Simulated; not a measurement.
# TlRbF6, r2SCAN: a self-consistent calculation at fixed positions

Program: an electronic-structure code (development build), plane waves with its own PAW datasets. The cell is a known structure type with other elements put in, at an estimated volume. It was generated, and needn't be a real material.

## Input

Lengths are in Å, energies in eV and positions fractional. Keys for the starting density, mixing and convergence are left out.

```yaml
crystal:
  lattice:
    - [0.0, 4.328772, 4.328772]
    - [4.328772, 0.0, 4.328772]
    - [4.328772, 4.328772, 0.0]
  atoms:
    - { symbol: Tl, position: [0.0, 0.0, 0.0] }
    - { symbol: Rb, position: [0.5, 0.5, 0.5] }
    - { symbol: F, position: [0.774, 0.226, 0.226] }
    - { symbol: F, position: [0.226, 0.774, 0.226] }
    - { symbol: F, position: [0.226, 0.774, 0.774] }
    - { symbol: F, position: [0.774, 0.226, 0.774] }
    - { symbol: F, position: [0.226, 0.226, 0.774] }
    - { symbol: F, position: [0.774, 0.774, 0.226] }
kpoints:
  mp_grid: { grid: [4, 4, 4], shift: [0.0, 0.0, 0.0] }
magnetization:
  spin_polarized: false
scf:
  occupations: { method: tetrahedron }
  lower_state_search: "off"
hamiltonian:
  pseudopotentials: { kind: paw }
  xc: r2scan
basis:
  ecutwfc: 500
```

## Result

- Free energy: -19588.4925 eV per cell, -2448.5616 eV per atom (its zero depends on the PAW datasets)
- Valence electrons: 64
- k-points at the start of the run: 8
- Spin: not polarised

Electrons near each atom are the smooth valence density's integral over a sphere (radii in Å: Tl 1.40, Rb 1.40, F 0.96). The spheres may overlap, only waves up to 11 Å⁻¹ are summed, and the values aren't ionic charges.

| Atom | Electrons |
|---|---|
| Tl 1 | 12.13 |
| Rb 2 | 7.58 |
| F 3 | 6.70 |
| F 4 | 6.70 |
| F 5 | 6.70 |
| F 6 | 6.70 |
| F 7 | 6.70 |
| F 8 | 6.70 |

Long-wave Fourier components of the smooth valence density, as its integral over the cell times exp(-iG·r), in electrons:

| h k l | d, Å | Re | Im |
|---|---|---|---|
| 0 0 1 | 4.998 | 9.02 | 0.00 |
| 0 1 0 | 4.998 | 9.02 | 0.00 |
| 1 0 0 | 4.998 | 9.02 | 0.00 |
| 1 1 1 | 4.998 | 9.02 | 0.00 |
| 0 1 1 | 4.329 | 27.9 | 0.00 |
| 1 0 1 | 4.329 | 27.9 | 0.00 |
| 1 1 0 | 4.329 | 27.9 | 0.00 |
| 0 1 -1 | 3.061 | 1.07 | 0.00 |
| 1 0 -1 | 3.061 | 1.07 | 0.00 |
| 1 1 2 | 3.061 | 1.07 | 0.00 |
| 1 2 1 | 3.061 | 1.07 | 0.00 |
| 1 -1 0 | 3.061 | 1.07 | 0.00 |
| 2 1 1 | 3.061 | 1.07 | 0.00 |
| 0 1 2 | 2.610 | 1.03 | 0.00 |

This state isn't known to be the ground state.
